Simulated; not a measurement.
# BeCl3, PBE: a self-consistent calculation at fixed positions

Program: an electronic-structure code (development build), plane waves with its own PAW datasets. The system is an isolated atom, molecule or cluster in a periodic box.

## Input

Lengths are in Å, energies in eV and positions fractional. Keys for the starting density, mixing and convergence are left out.

```yaml
crystal:
  lattice:
    - [14.716837, 0.0, 0.0]
    - [0.0, 14.716837, 0.0]
    - [0.0, 0.0, 14.716837]
  atoms:
    - { symbol: Be, position: [0.5, 0.5, 0.5] }
    - { symbol: Cl, position: [0.625094486, 0.5, 0.5] }
    - { symbol: Cl, position: [0.437452757, 0.608335003, 0.5] }
    - { symbol: Cl, position: [0.437452757, 0.391664997, 0.5] }
kpoints:
  mp_grid: { grid: [1, 1, 1], shift: [0.0, 0.0, 0.0] }
magnetization:
  spin_polarized: false
scf:
  occupations: { method: fermi_dirac }
  lower_state_search: "off"
hamiltonian:
  pseudopotentials: { kind: paw }
  xc: pbe
total_charge: 1
basis:
  ecutwfc: 420
```

## Result

- Free energy: -3324.4559 eV per cell, -831.1140 eV per atom (its zero depends on the PAW datasets)
- Energy extrapolated to zero smearing: -3324.2989 eV per cell
- Valence electrons: 22
- k-points at the start of the run: 1
- Spin: not polarised

Electrons near each atom are the smooth valence density's integral over a sphere (radii in Å: Be 1.31, Cl 1.28). The spheres may overlap, only waves up to 11 Å⁻¹ are summed, and the values aren't ionic charges.

| Atom | Electrons |
|---|---|
| Be 1 | 3.24 |
| Cl 2 | 6.02 |
| Cl 3 | 6.02 |
| Cl 4 | 6.02 |

Long-wave Fourier components of the smooth valence density, as its integral over the cell times exp(-iG·r), in electrons:

| h k l | d, Å | Re | Im |
|---|---|---|---|
| 0 0 1 | 14.717 | -21.3 | 0.00 |
| 0 1 0 | 14.717 | -18.4 | 0.00 |
| 1 0 0 | 14.717 | -18.4 | -0.38 |
| 0 1 1 | 10.406 | 17.9 | 0.00 |
| 0 1 -1 | 10.406 | 17.9 | 0.00 |
| 1 0 1 | 10.406 | 17.9 | 0.37 |
| 1 0 -1 | 10.406 | 17.9 | 0.37 |
| 1 1 0 | 10.406 | 15.3 | -0.71 |
| 1 -1 0 | 10.406 | 15.3 | -0.71 |
| 1 1 1 | 8.497 | -14.8 | 0.69 |
| 1 1 -1 | 8.497 | -14.8 | 0.69 |
| 1 -1 1 | 8.497 | -14.8 | 0.69 |
| 1 -1 -1 | 8.497 | -14.8 | 0.69 |
| 0 0 2 | 7.358 | 19.5 | 0.00 |

This state isn't known to be the ground state.
